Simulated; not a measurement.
# EuBi2Zn2, PBE: a self-consistent calculation at fixed positions

Program: an electronic-structure code (development build), plane waves with its own PAW datasets. The cell is a known structure type with other elements put in, at an estimated volume. It was generated, and needn't be a real material.

## Input

Lengths are in Å, energies in eV and positions fractional. Keys for the starting density, mixing and convergence are left out.

```yaml
crystal:
  lattice:
    - [4.756071, 0.0, 0.0]
    - [-2.378035, 4.118881, 0.0]
    - [0.0, 0.0, 7.810996]
  atoms:
    - { symbol: Eu, position: [0.0, 0.0, 0.0] }
    - { symbol: Bi, position: [0.6667, 0.3333, 0.24992] }
    - { symbol: Bi, position: [0.3333, 0.6667, 0.75008] }
    - { symbol: Zn, position: [0.6667, 0.3333, 0.6276] }
    - { symbol: Zn, position: [0.3333, 0.6667, 0.3724] }
kpoints:
  mp_grid: { grid: [5, 5, 3], shift: [0.0, 0.0, 0.0] }
magnetization:
  spin_polarized: false
scf:
  occupations: { method: fermi_dirac }
  lower_state_search: "off"
hamiltonian:
  pseudopotentials: { kind: paw }
  xc: pbe
basis:
  ecutwfc: 420
```

## Result

- Free energy: -40192.2084 eV per cell, -8038.4417 eV per atom (its zero depends on the PAW datasets)
- Energy extrapolated to zero smearing: -40191.7321 eV per cell
- Valence electrons: 71
- k-points at the start of the run: 24
- Spin: not polarised

Electrons near each atom are the smooth valence density's integral over a sphere (radii in Å: Eu 1.40, Bi 1.40, Zn 1.40). The spheres may overlap, only waves up to 11 Å⁻¹ are summed, and the values aren't ionic charges.

| Atom | Electrons |
|---|---|
| Eu 1 | 14.69 |
| Bi 2 | 12.94 |
| Bi 3 | 12.94 |
| Zn 4 | 10.96 |
| Zn 5 | 10.96 |

Long-wave Fourier components of the smooth valence density, as its integral over the cell times exp(-iG·r), in electrons:

| h k l | d, Å | Re | Im |
|---|---|---|---|
| 0 0 1 | 7.811 | -0.40 | 0.00 |
| 1 0 0 | 4.119 | -8.08 | 0.00 |
| 0 1 0 | 4.119 | -8.08 | 0.00 |
| 1 -1 0 | 4.119 | -8.10 | 0.00 |
| 0 0 2 | 3.905 | -9.03 | 0.00 |
| 1 0 1 | 3.643 | 22.5 | 0.00 |
| 1 0 -1 | 3.643 | 12.6 | 0.00 |
| 0 1 1 | 3.643 | 12.6 | 0.00 |
| 0 1 -1 | 3.643 | 22.5 | 0.00 |
| 1 -1 1 | 3.643 | 12.6 | 0.00 |
| 1 -1 -1 | 3.643 | 22.5 | 0.00 |
| 1 0 2 | 2.834 | 31.0 | 0.00 |
| 1 0 -2 | 2.834 | 2.75 | 0.00 |
| 0 1 2 | 2.834 | 2.75 | 0.00 |

This state isn't known to be the ground state.
